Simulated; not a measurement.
# CrFe, LDA: a self-consistent calculation at fixed positions

Program: an electronic-structure code (development build), plane waves with its own PAW datasets. The cell is a known structure type with other elements put in, at an estimated volume. It was generated, and needn't be a real material.

## Input

Lengths are in Å, energies in eV and positions fractional. Keys for the starting density, mixing and convergence are left out.

```yaml
crystal:
  lattice:
    - [2.8174402, 0.0, 0.0]
    - [0.0, 2.8174402, 0.0]
    - [0.0, 0.0, 2.8174402]
  atoms:
    - { symbol: Cr, position: [0.0, 0.0, 0.0], spin: 2.61, spin_axis: [0.0, 0.0, 1.0] }
    - { symbol: Fe, position: [0.5, 0.5, 0.5], spin: 3.48, spin_axis: [0.76486, 0.0, -0.64419] }
kpoints:
  mp_grid: { grid: [6, 6, 6], shift: [0.5, 0.5, 0.5] }
magnetization:
  noncollinear: true
  spin_orbit: false
scf:
  occupations: { method: cold, width: 0.1527 }
hamiltonian:
  pseudopotentials: { kind: paw }
  xc: lda
basis:
  ecutwfc: 420
```

## Result

The moments were held by a constraint that the input above leaves out: spin_locking {"lock_directions": true}.

- Free energy: -7742.6135 eV per cell, -3871.3068 eV per atom (its zero depends on the PAW datasets)
- Energy extrapolated to zero smearing: -7742.6167 eV per cell
- Valence electrons: 30
- k-points at the start of the run: 10
- Spin: spinor wavefunctions
- Total spin moment of the cell: about (1.2, 0.0, -1.0) μB

Electrons near each atom are the smooth valence density's integral over a sphere (radii in Å: Cr 1.40, Fe 1.40). The spheres may overlap, only waves up to 11 Å⁻¹ are summed, and the values aren't ionic charges. The spin moments are the program's own, under a smooth weight round each atom that overlaps its neighbours', so an atom can show some of a neighbour's spin and they needn't add up to the total.

| Atom | Electrons | Spin moment (x, y, z), μB |
|---|---|---|
| Cr 1 | 13.94 | 0.03, 0.00, -0.02 |
| Fe 2 | 16.26 | 1.13, 0.00, -0.95 |

Long-wave Fourier components of the smooth valence density, as the integral over the cell of the density times exp(-iG·r), in electrons:

| h k l | d, Å | Re | Im |
|---|---|---|---|
| 0 0 1 | 2.817 | -2.04 | 0.00 |
| 0 1 0 | 2.817 | -2.04 | 0.00 |
| 1 0 0 | 2.817 | -2.04 | 0.00 |
| 0 1 1 | 1.992 | 14.8 | 0.00 |
| 0 1 -1 | 1.992 | 14.8 | 0.00 |
| 1 0 1 | 1.992 | 14.8 | 0.00 |
| 1 0 -1 | 1.992 | 14.8 | 0.00 |
| 1 1 0 | 1.992 | 14.8 | 0.00 |
| 1 -1 0 | 1.992 | 14.8 | 0.00 |
| 1 1 1 | 1.627 | -1.55 | 0.00 |
| 1 1 -1 | 1.627 | -1.55 | 0.00 |
| 1 -1 1 | 1.627 | -1.55 | 0.00 |
| 1 -1 -1 | 1.627 | -1.55 | 0.00 |
| 0 0 2 | 1.409 | 9.27 | 0.00 |
